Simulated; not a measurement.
# Ba3MgTa2O9, a composed functional: a self-consistent calculation at fixed positions

Program: an electronic-structure code (development build), plane waves with its own PAW datasets. The cell is disordered. It was generated, and needn't be a real material.

## Input

Lengths are in Å, energies in eV and positions fractional. Keys for the starting density, mixing and convergence are left out.

```yaml
crystal:
  lattice:
    - [5.898742, 4.198229, 1.295646]
    - [-1.345081, 5.125324, -0.52108]
    - [-0.71572, -0.216328, 5.643553]
  atoms:
    - { symbol: Ba, position: [0.951366, 0.443774, 0.036016] }
    - { symbol: Ba, position: [0.473955, 0.899138, 0.436559] }
    - { symbol: Ba, position: [0.523622, 0.334522, 0.075581] }
    - { symbol: Mg, position: [0.783396, 0.894463, 0.745972] }
    - { symbol: Ta, position: [0.974388, 0.086317, 0.443654] }
    - { symbol: Ta, position: [0.183033, 0.835631, 0.008383] }
    - { symbol: O, position: [0.301827, 0.365927, 0.750643] }
    - { symbol: O, position: [0.642942, 0.638637, 0.848932] }
    - { symbol: O, position: [0.854912, 0.501097, 0.622814] }
    - { symbol: O, position: [0.728508, 0.325751, 0.710904] }
    - { symbol: O, position: [0.177985, 0.087375, 0.720648] }
    - { symbol: O, position: [0.217612, 0.439781, 0.339934] }
    - { symbol: O, position: [0.38043, 0.6049, 0.693639] }
    - { symbol: O, position: [0.639011, 0.24233, 0.473868] }
    - { symbol: O, position: [0.862364, 0.944245, 0.08575] }
kpoints:
  mp_grid: { grid: [3, 4, 3], shift: [0.5, 0.5, 0.5] }
magnetization:
  spin_polarized: false
scf:
  occupations: { method: fermi_dirac }
  lower_state_search: "off"
hamiltonian:
  pseudopotentials: { kind: paw }
  xc: { exchange: slater, correlation: lda }
basis:
  ecutwfc: 420
```

## Result

- Free energy: -43588.8611 eV per cell, -2905.9241 eV per atom (its zero depends on the PAW datasets)
- Energy extrapolated to zero smearing: -43588.7094 eV per cell
- Valence electrons: 120
- k-points at the start of the run: 18
- Spin: not polarised

Electrons near each atom are the smooth valence density's integral over a sphere (radii in Å: Ba 1.40, Mg 1.40, Ta 1.40, O 0.95). The spheres may overlap, only waves up to 11 Å⁻¹ are summed, and the values aren't ionic charges.

| Atom | Electrons |
|---|---|
| Ba 1 | 7.64 |
| Ba 2 | 7.50 |
| Ba 3 | 7.63 |
| Mg 4 | 9.65 |
| Ta 5 | 11.12 |
| Ta 6 | 11.10 |
| O 7 | 5.46 |
| O 8 | 5.62 |
| O 9 | 5.63 |
| O 10 | 5.68 |
| O 11 | 5.60 |
| O 12 | 5.40 |
| O 13 | 5.54 |
| O 14 | 5.58 |
| O 15 | 5.63 |

Long-wave Fourier components of the smooth valence density, as its integral over the cell times exp(-iG·r), in electrons:

| h k l | d, Å | Re | Im |
|---|---|---|---|
| 1 0 0 | 6.915 | 6.33 | 5.80 |
| 0 0 1 | 5.640 | -1.55 | 18.2 |
| 0 1 0 | 4.987 | 1.62 | -5.04 |
| 1 1 0 | 4.904 | 14.9 | 1.19 |
| 1 0 1 | 4.580 | -4.19 | -8.08 |
| 1 0 -1 | 4.187 | 10.6 | 0.53 |
| 0 1 -1 | 3.994 | 0.01 | 18.2 |
| 1 1 -1 | 3.815 | -4.98 | 6.50 |
| 1 1 1 | 3.596 | 7.68 | 2.84 |
| 0 1 1 | 3.522 | -7.09 | 7.22 |
| 1 -1 0 | 3.521 | 9.15 | 3.39 |
| 2 0 0 | 3.458 | -12.0 | 3.07 |
| 2 1 0 | 3.435 | -1.45 | -7.56 |
| 1 -1 1 | 3.187 | 4.57 | -0.03 |

This state isn't known to be the ground state.
